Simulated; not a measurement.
# Ge2Ru2Tb, PBE +U: a self-consistent calculation at fixed positions

Program: an electronic-structure code (development build), plane waves with its own PAW datasets. The cell is strained, with displaced atoms. It was generated, and needn't be a real material.

## Input

Lengths are in Å, energies in eV and positions fractional. Keys for the starting density, mixing and convergence are left out.

```yaml
crystal:
  lattice:
    - [-0.077967, 4.145048, 0.043011]
    - [4.32609, -0.077967, -0.067315]
    - [2.202562, 1.983383, -4.702226]
  atoms:
    - { symbol: Ge, position: [0.330049, 0.367924, 0.286444] }
    - { symbol: Ge, position: [0.643406, 0.66902, 0.704015] }
    - { symbol: Ru, position: [0.74785, 0.305778, 0.496156] }
    - { symbol: Ru, position: [0.302632, 0.756482, 0.468618] }
    - { symbol: Tb, position: [0.998614, 0.979686, 0.038619] }
kpoints:
  mp_grid: { grid: [5, 5, 4], shift: [0.5, 0.0, 0.5] }
magnetization:
  spin_polarized: true
scf:
  occupations: { method: fermi_dirac }
hamiltonian:
  pseudopotentials: { kind: paw }
  xc: pbe
  hubbard:
    projectors: all-electron-ortho-atomic
    sites: [{ species: Tb, l: f, u_eff: 2.61 }]
basis:
  ecutwfc: 420
```

## Result

- Free energy: -30292.0894 eV per cell, -6058.4179 eV per atom (its zero depends on the PAW datasets)
- Energy extrapolated to zero smearing: -30292.0494 eV per cell
- Valence electrons: 79
- k-points at the start of the run: 50
- Spin: collinear
- Total spin moment of the cell: about 6.1 μB

Electrons near each atom are the smooth valence density's integral over a sphere (radii in Å: Ge 1.40, Ru 1.40, Tb 1.40). The spheres may overlap, only waves up to 11 Å⁻¹ are summed, and the values aren't ionic charges. The spin moments are the program's own, from other spheres that don't overlap.

| Atom | Electrons | Spin moment, μB |
|---|---|---|
| Ge 1 | 13.86 | 0.00 |
| Ge 2 | 13.77 | 0.00 |
| Ru 3 | 15.70 | -0.01 |
| Ru 4 | 15.74 | -0.01 |
| Tb 5 | 16.79 | 5.98 |

Eigenvalues of the Hubbard occupation matrices (spin up; spin down):

- Tb 5 4f: 1.00 1.00 1.00 1.00 1.00 1.00 1.00; 0.01 0.01 0.01 0.02 0.02 0.03 0.99

Long-wave Fourier components of the smooth valence density, as its integral over the cell times exp(-iG·r), in electrons:

| h k l | d, Å | Re | Im |
|---|---|---|---|
| 0 0 1 | 4.688 | -17.1 | -6.66 |
| 0 1 1 | 3.973 | 5.43 | -0.87 |
| 0 1 0 | 3.879 | -2.84 | 3.96 |
| 1 0 0 | 3.818 | -2.51 | -0.24 |
| 1 0 1 | 3.761 | 0.71 | -4.84 |
| 1 -1 0 | 3.046 | 12.0 | 1.82 |
| 1 1 1 | 2.938 | 11.8 | 3.41 |
| 1 -1 -1 | 2.599 | 20.2 | -0.80 |
| 0 1 2 | 2.571 | 20.1 | -4.56 |
| 1 0 -1 | 2.519 | 29.9 | 2.22 |
| 1 -1 1 | 2.512 | 20.9 | -2.04 |
| 1 1 2 | 2.498 | 22.0 | -5.52 |
| 0 1 -1 | 2.495 | 26.1 | 0.83 |
| 1 1 0 | 2.481 | 18.4 | -4.03 |

This state isn't known to be the ground state. An open f shell has many self-consistent states, and a run often ends in a higher one.
